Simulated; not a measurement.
# Co2VGa, r2SCAN: a self-consistent calculation at fixed positions

Program: an electronic-structure code (development build), plane waves with its own PAW datasets. The cell is disordered. It was generated, and needn't be a real material.

## Input

Lengths are in Å, energies in eV and positions fractional. Keys for the starting density, mixing and convergence are left out.

```yaml
crystal:
  lattice:
    - [3.743929, 0.425489, -0.024409]
    - [-0.009549, 3.135256, -0.095527]
    - [0.330891, -0.090683, 4.310464]
  atoms:
    - { symbol: Co, position: [0.761903, 0.536131, 0.731367] }
    - { symbol: Co, position: [0.264151, 0.522324, 0.400898] }
    - { symbol: V, position: [0.739234, 0.949024, 0.229628] }
    - { symbol: Ga, position: [0.253402, 0.076012, 0.892986] }
kpoints:
  mp_grid: { grid: [5, 6, 4], shift: [0.0, 0.0, 0.0] }
magnetization:
  spin_polarized: false
scf:
  occupations: { method: gaussian, width: 0.0226 }
  lower_state_search: "off"
hamiltonian:
  pseudopotentials: { kind: paw }
  xc: r2scan
basis:
  ecutwfc: 500
```

## Result

- Free energy: -16969.1128 eV per cell, -4242.2782 eV per atom (its zero depends on the PAW datasets)
- Energy extrapolated to zero smearing: -16969.1123 eV per cell
- Valence electrons: 60
- k-points at the start of the run: 62
- Spin: not polarised

Electrons near each atom are the smooth valence density's integral over a sphere (radii in Å: Co 1.39, V 1.40, Ga 1.40). The spheres may overlap, only waves up to 11 Å⁻¹ are summed, and the values aren't ionic charges.

| Atom | Electrons |
|---|---|
| Co 1 | 16.98 |
| Co 2 | 17.02 |
| V 3 | 12.39 |
| Ga 4 | 12.53 |

Long-wave Fourier components of the smooth valence density, as the integral over the cell of the density times exp(-iG·r), in electrons:

| h k l | d, Å | Re | Im |
|---|---|---|---|
| 0 0 1 | 4.307 | -3.84 | 2.45 |
| 1 0 0 | 3.735 | -1.08 | -0.54 |
| 0 1 0 | 3.112 | -8.95 | 3.14 |
| 1 0 1 | 2.930 | -5.37 | 4.70 |
| 1 0 -1 | 2.724 | 6.42 | 0.62 |
| 0 1 -1 | 2.597 | 14.4 | 2.50 |
| 1 1 0 | 2.537 | -7.53 | -0.35 |
| 0 1 1 | 2.454 | 19.7 | -10.7 |
| 1 -1 0 | 2.267 | 6.07 | -0.45 |
| 1 1 1 | 2.188 | 20.8 | -15.6 |
| 1 1 -1 | 2.185 | -30.0 | -7.06 |
| 0 0 2 | 2.153 | -10.9 | 12.9 |
| 1 -1 1 | 2.083 | 28.0 | -8.85 |
| 1 -1 -1 | 1.937 | -20.7 | -12.7 |

This state isn't known to be the ground state. Spin polarisation was switched off, and a magnetic state may lie much lower.
